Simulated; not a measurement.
# Ag4Sn4Dy3, r2SCAN: a self-consistent calculation at fixed positions

Program: an electronic-structure code (development build), plane waves with its own PAW datasets. The cell is a crystal's, with a point defect. It was generated, and needn't be a real material.

## Input

Lengths are in Å, energies in eV and positions fractional. Keys for the starting density, mixing and convergence are left out.

```yaml
crystal:
  lattice:
    - [7.032254, 4.066867, 0.005212]
    - [-2.344801, 4.068107, -0.00032]
    - [0.004338, 0.001925, 7.350107]
  atoms:
    - { symbol: Ag, position: [0.348372, 0.047582, 0.300959] }
    - { symbol: Ag, position: [0.812161, 0.523769, 0.312495] }
    - { symbol: Ag, position: [0.163437, 0.492487, 0.784156] }
    - { symbol: Ag, position: [0.693174, 0.010823, 0.804873] }
    - { symbol: Sn, position: [0.353192, 0.994197, 0.722283] }
    - { symbol: Sn, position: [0.841931, 0.519597, 0.720438] }
    - { symbol: Sn, position: [0.197794, 0.499423, 0.2188] }
    - { symbol: Sn, position: [0.68673, 0.024284, 0.189331] }
    - { symbol: Dy, position: [0.540254, 0.496213, 0.977701] }
    - { symbol: Dy, position: [0.029675, 0.964812, 0.491829] }
    - { symbol: Dy, position: [0.495453, 0.487379, 0.524518] }
kpoints:
  mp_grid: { grid: [3, 4, 3], shift: [0.5, 0.0, 0.0] }
magnetization:
  spin_polarized: false
scf:
  occupations: { method: fermi_dirac, width: 0.0993 }
  lower_state_search: standard
hamiltonian:
  pseudopotentials: { kind: paw }
  xc: r2scan
basis:
  ecutwfc: 500
```

## Result

- Free energy: -86413.7122 eV per cell, -7855.7920 eV per atom (its zero depends on the PAW datasets)
- Energy extrapolated to zero smearing: -86413.2085 eV per cell
- Valence electrons: 192
- k-points at the start of the run: 19
- Spin: not polarised

Electrons near each atom are the smooth valence density's integral over a sphere (radii in Å: Ag 1.40, Sn 1.40, Dy 1.40). The spheres may overlap, only waves up to 11 Å⁻¹ are summed, and the values aren't ionic charges.

| Atom | Electrons |
|---|---|
| Ag 1 | 18.25 |
| Ag 2 | 18.17 |
| Ag 3 | 18.11 |
| Ag 4 | 18.26 |
| Sn 5 | 12.41 |
| Sn 6 | 12.44 |
| Sn 7 | 12.29 |
| Sn 8 | 12.37 |
| Dy 9 | 17.88 |
| Dy 10 | 17.78 |
| Dy 11 | 17.87 |

Long-wave Fourier components of the smooth valence density, as its integral over the cell times exp(-iG·r), in electrons:

| h k l | d, Å | Re | Im |
|---|---|---|---|
| 1 0 0 | 8.123 | -20.3 | 4.30 |
| 0 0 1 | 7.350 | -18.0 | 5.95 |
| 1 0 1 | 5.454 | -17.8 | 10.4 |
| 1 0 -1 | 5.447 | -15.0 | 9.71 |
| 0 1 0 | 4.696 | -17.0 | -2.24 |
| 1 1 0 | 4.068 | -5.86 | 6.98 |
| 1 -1 0 | 4.063 | 2.21 | -11.6 |
| 2 0 0 | 4.062 | -13.8 | -4.69 |
| 0 1 -1 | 3.957 | -6.51 | 1.56 |
| 0 1 1 | 3.957 | -12.7 | -8.13 |
| 0 0 2 | 3.675 | -37.7 | 17.9 |
| 1 1 1 | 3.560 | -21.8 | 20.0 |
| 1 1 -1 | 3.558 | 1.32 | 13.9 |
| 2 0 1 | 3.557 | -2.85 | -15.4 |

This state isn't known to be the ground state.
